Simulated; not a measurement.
# O3TiLa, PBE +U: a self-consistent calculation at fixed positions

Program: an electronic-structure code (development build), plane waves with its own PAW datasets. The cell is strained, with displaced atoms. It was generated, and needn't be a real material.

## Input

Lengths are in Å, energies in eV and positions fractional. Keys for the starting density, mixing and convergence are left out.

```yaml
crystal:
  lattice:
    - [3.872466, 0.000155, 0.000198]
    - [0.000155, 3.872027, -1.1e-05]
    - [0.000198, -1.1e-05, 3.872359]
  atoms:
    - { symbol: O, position: [0.513645, 0.453841, 0.058373] }
    - { symbol: O, position: [0.00302, 0.54605, 0.510499] }
    - { symbol: O, position: [0.478784, 0.018827, 0.534893] }
    - { symbol: Ti, position: [0.458568, 0.483135, 0.5295] }
    - { symbol: La, position: [0.007156, 0.027032, 0.012982] }
kpoints:
  mp_grid: { grid: [5, 5, 5], shift: [0.0, 0.0, 0.0] }
magnetization:
  spin_polarized: true
scf:
  occupations: { method: gaussian, width: 0.0223 }
hamiltonian:
  pseudopotentials: { kind: paw }
  xc: pbe
  hubbard:
    projectors: all-electron-ortho-atomic
    sites: [{ species: Ti, l: d, u_eff: 4.18 }]
basis:
  ecutwfc: 420
```

## Result

- Free energy: -10455.9347 eV per cell, -2091.1869 eV per atom (its zero depends on the PAW datasets)
- Energy extrapolated to zero smearing: -10455.9347 eV per cell
- Valence electrons: 41
- k-points at the start of the run: 63
- Spin: collinear
- Total spin moment of the cell: about 1.0 μB

Electrons near each atom are the smooth valence density's integral over a sphere (radii in Å: O 0.95, Ti 1.40, La 1.40). The spheres may overlap, only waves up to 11 Å⁻¹ are summed, and the values aren't ionic charges. The spin moments are the program's own, from other spheres that don't overlap.

| Atom | Electrons | Spin moment, μB |
|---|---|---|
| O 1 | 5.81 | 0.00 |
| O 2 | 5.82 | -0.01 |
| O 3 | 5.82 | -0.01 |
| Ti 4 | 12.71 | 0.52 |
| La 5 | 8.21 | 0.08 |

Eigenvalues of the Hubbard occupation matrices (spin up; spin down):

- Ti 4 3d: 0.13 0.14 0.25 0.25 0.87; 0.09 0.12 0.12 0.24 0.24

Long-wave Fourier components of the smooth valence density, as the integral over the cell of the density times exp(-iG·r), in electrons:

| h k l | d, Å | Re | Im |
|---|---|---|---|
| 1 0 0 | 3.873 | -7.70 | -2.84 |
| 0 0 1 | 3.872 | -8.04 | 0.73 |
| 0 1 0 | 3.872 | -7.64 | -2.52 |
| 1 0 1 | 2.738 | 6.31 | 1.97 |
| 1 1 0 | 2.738 | 5.40 | 3.80 |
| 1 0 -1 | 2.738 | 5.11 | 3.15 |
| 0 1 -1 | 2.738 | 6.39 | -2.38 |
| 0 1 1 | 2.738 | 5.77 | -1.14 |
| 1 -1 0 | 2.738 | 5.89 | -2.32 |
| 1 1 1 | 2.236 | 6.81 | -4.23 |
| 1 -1 1 | 2.236 | 6.10 | -1.30 |
| 1 1 -1 | 2.236 | 7.25 | -1.29 |
| 1 -1 -1 | 2.236 | 6.81 | 1.29 |
| 2 0 0 | 1.936 | 13.9 | 2.36 |

This state isn't known to be the ground state.
